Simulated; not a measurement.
# CaCN2, r2SCAN: a self-consistent calculation at fixed positions

Program: an electronic-structure code (development build), plane waves with its own PAW datasets. The cell is disordered. It was generated, and needn't be a real material.

## Input

Lengths are in Å, energies in eV and positions fractional. Keys for the starting density, mixing and convergence are left out.

```yaml
crystal:
  lattice:
    - [3.611217, 0.749106, -0.282841]
    - [0.794247, 4.104236, -0.052183]
    - [-0.040052, -0.73885, 4.203692]
  atoms:
    - { symbol: Ca, position: [0.247248, 0.070217, 0.346192] }
    - { symbol: C, position: [0.101281, 0.503418, 0.912671] }
    - { symbol: "N", position: [0.720422, 0.001339, 0.875045] }
    - { symbol: "N", position: [0.55849, 0.581023, 0.848994] }
kpoints:
  mp_grid: { grid: [5, 5, 4], shift: [0.5, 0.5, 0.5] }
magnetization:
  spin_polarized: false
scf:
  occupations: { method: gaussian, width: 0.1141 }
  lower_state_search: "off"
hamiltonian:
  pseudopotentials: { kind: paw }
  xc: r2scan
basis:
  ecutwfc: 500
```

## Result

- Free energy: -2835.7409 eV per cell, -708.9352 eV per atom (its zero depends on the PAW datasets)
- Energy extrapolated to zero smearing: -2835.7387 eV per cell
- Valence electrons: 24
- k-points at the start of the run: 50
- Spin: not polarised

Electrons near each atom are the smooth valence density's integral over a sphere (radii in Å: Ca 1.40, C 1.06, N 1.02). The spheres may overlap, only waves up to 11 Å⁻¹ are summed, and the values aren't ionic charges.

| Atom | Electrons |
|---|---|
| Ca 1 | 8.33 |
| C 2 | 3.24 |
| N 3 | 4.42 |
| N 4 | 4.44 |

Long-wave Fourier components of the smooth valence density, as the integral over the cell of the density times exp(-iG·r), in electrons:

| h k l | d, Å | Re | Im |
|---|---|---|---|
| 0 0 1 | 4.189 | 3.87 | 1.99 |
| 0 1 0 | 3.814 | 3.87 | -0.98 |
| 1 0 0 | 3.409 | -1.98 | -2.79 |
| 1 1 0 | 3.202 | -2.68 | -3.11 |
| 0 1 -1 | 3.059 | -0.83 | 7.60 |
| 1 1 -1 | 2.793 | 5.46 | 2.35 |
| 1 0 -1 | 2.716 | 5.86 | 6.53 |
| 0 1 1 | 2.630 | -6.35 | -2.61 |
| 1 0 1 | 2.577 | -6.96 | 2.53 |
| 1 1 1 | 2.351 | -3.29 | 5.59 |
| 1 -1 0 | 2.171 | 2.51 | -0.26 |
| 0 0 2 | 2.095 | -1.43 | 8.23 |
| 1 2 0 | 2.014 | -2.66 | 1.13 |
| 1 -1 1 | 1.970 | -5.21 | 3.34 |

This state isn't known to be the ground state.
